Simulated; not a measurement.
# KNi2In9, revPBE: a self-consistent calculation at fixed positions

Program: an electronic-structure code (development build), plane waves with its own PAW datasets. The cell is strained, with displaced atoms. It was generated, and needn't be a real material.

## Input

Lengths are in Å, energies in eV and positions fractional. Keys for the starting density, mixing and convergence are left out.

```yaml
crystal:
  lattice:
    - [4.440502, 7.702831, -0.004311]
    - [-4.434471, 7.699349, -0.025303]
    - [0.01012, -0.008242, 4.271198]
  atoms:
    - { symbol: K, position: [0.997781, 0.996458, 0.011469] }
    - { symbol: Ni, position: [0.364553, 0.313918, 0.980641] }
    - { symbol: Ni, position: [0.679292, 0.656138, 0.020476] }
    - { symbol: In, position: [0.203617, 0.201846, 0.483982] }
    - { symbol: In, position: [0.787647, 0.416391, 0.510162] }
    - { symbol: In, position: [0.585773, 0.211467, 0.51499] }
    - { symbol: In, position: [0.788587, 0.781621, 0.505313] }
    - { symbol: In, position: [0.208095, 0.575158, 0.474312] }
    - { symbol: In, position: [0.383779, 0.802717, 0.510194] }
    - { symbol: In, position: [0.005034, 0.510086, 0.018553] }
    - { symbol: In, position: [0.517577, 0.466419, 0.97398] }
    - { symbol: In, position: [0.522725, 0.0043, 0.0031] }
kpoints:
  mp_grid: { grid: [3, 3, 4], shift: [0.5, 0.5, 0.5] }
magnetization:
  spin_polarized: false
scf:
  occupations: { method: fermi_dirac, width: 0.0432 }
  lower_state_search: "off"
hamiltonian:
  pseudopotentials: { kind: paw }
  xc: revpbe
basis:
  ecutwfc: 420
```

## Result

- Free energy: -63662.4041 eV per cell, -5305.2003 eV per atom (its zero depends on the PAW datasets)
- Energy extrapolated to zero smearing: -63662.3790 eV per cell
- Valence electrons: 162
- k-points at the start of the run: 18
- Spin: not polarised

Electrons near each atom are the smooth valence density's integral over a sphere (radii in Å: K 1.40, Ni 1.38, In 1.40). The spheres may overlap, only waves up to 11 Å⁻¹ are summed, and the values aren't ionic charges.

| Atom | Electrons |
|---|---|
| K 1 | 7.83 |
| Ni 2 | 17.80 |
| Ni 3 | 17.57 |
| In 4 | 11.39 |
| In 5 | 11.44 |
| In 6 | 11.54 |
| In 7 | 11.47 |
| In 8 | 11.44 |
| In 9 | 11.38 |
| In 10 | 11.54 |
| In 11 | 11.61 |
| In 12 | 11.57 |

Long-wave Fourier components of the smooth valence density, as its integral over the cell times exp(-iG·r), in electrons:

| h k l | d, Å | Re | Im |
|---|---|---|---|
| 1 1 0 | 7.701 | -26.5 | 4.36 |
| 1 0 0 | 7.692 | -29.2 | 3.73 |
| 0 1 0 | 7.687 | -28.0 | -3.94 |
| 2 1 0 | 4.446 | 16.7 | -9.81 |
| 1 2 0 | 4.442 | 21.3 | -3.19 |
| 1 -1 0 | 4.437 | 17.5 | -12.1 |
| 0 0 1 | 4.271 | 8.33 | -0.37 |
| 2 2 0 | 3.850 | -4.87 | -2.32 |
| 2 0 0 | 3.846 | -5.12 | -1.85 |
| 0 2 0 | 3.844 | -5.12 | -0.53 |
| 0 1 -1 | 3.743 | -14.3 | -2.68 |
| 1 1 -1 | 3.741 | -9.78 | 1.64 |
| 1 0 1 | 3.738 | -14.0 | 0.65 |
| 1 0 -1 | 3.731 | -13.7 | 10.0 |

This state isn't known to be the ground state.
